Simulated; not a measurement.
# Pt2CdSr2, HSE06: a self-consistent calculation at fixed positions

Program: an electronic-structure code (development build), plane waves with its own PAW datasets. The cell matches entry 2241454 of the Crystallography Open Database, at 0.993 times its volume per atom.

## Input

Lengths are in Å, energies in eV and positions fractional. Keys for the starting density, mixing and convergence are left out.

```yaml
crystal:
  lattice:
    - [-2.2745, 2.960651, 4.58302]
    - [4.548999, 0.0, 0.0]
    - [2.2745, 2.960651, -4.58302]
  atoms:
    - { symbol: Pt, position: [0.73034, 0.5, 0.73034] }
    - { symbol: Pt, position: [0.26966, 0.5, 0.26966] }
    - { symbol: Cd, position: [0.0, 0.0, 0.0] }
    - { symbol: Sr, position: [0.69995, 0.19995, 0.30005] }
    - { symbol: Sr, position: [0.30005, 0.80005, 0.69995] }
kpoints:
  mp_grid: { grid: [2, 3, 2], shift: [0, 0, 0] }
magnetization:
  spin_polarized: false
scf:
  occupations: { method: fermi_dirac }
hamiltonian:
  pseudopotentials: { kind: paw }
  xc: hse06
basis:
  ecutwfc: 420
```

## Result

The hybrid ran on the mesh above. Its free energy and density were then corrected to a 4×5×4 mesh, by adding the change that a PBE run showed between the two meshes.

- Free energy: -40405.9308 eV per cell, -8081.1862 eV per atom (its zero depends on the PAW datasets)
- Valence electrons: 76
- k-points at the start of the run: 6
- Spin: not polarised

Electrons near each atom are the smooth valence density's integral over a sphere (radii in Å: Pt 1.40, Cd 1.40, Sr 1.40). The spheres may overlap, only waves up to 11 Å⁻¹ are summed, and the values aren't ionic charges.

| Atom | Electrons |
|---|---|
| Pt 1 | 17.00 |
| Pt 2 | 17.00 |
| Cd 3 | 18.86 |
| Sr 4 | 8.06 |
| Sr 5 | 8.06 |

Long-wave Fourier components of the smooth valence density, as its integral over the cell times exp(-iG·r), in electrons:

| h k l | d, Å | Re | Im |
|---|---|---|---|
| 0 0 1 | 4.974 | 8.92 | 0.00 |
| 1 0 0 | 4.974 | 8.92 | 0.00 |
| 1 0 -1 | 4.583 | 34.7 | 0.00 |
| 1 -1 -1 | 4.075 | -7.63 | 0.00 |
| 0 1 0 | 4.075 | -7.62 | 0.00 |
| 0 1 1 | 3.607 | 6.88 | 0.00 |
| 1 -1 0 | 3.607 | 6.88 | 0.00 |
| 1 0 1 | 2.961 | 1.60 | 0.00 |
| 1 -1 -2 | 2.835 | 22.5 | 0.00 |
| 2 -1 -1 | 2.835 | 22.5 | 0.00 |
| 0 1 -1 | 2.835 | 22.4 | 0.00 |
| 1 1 0 | 2.835 | 22.4 | 0.00 |
| 1 0 -2 | 2.715 | 16.7 | 0.00 |
| 2 0 -1 | 2.715 | 16.7 | 0.00 |

This state isn't known to be the ground state.
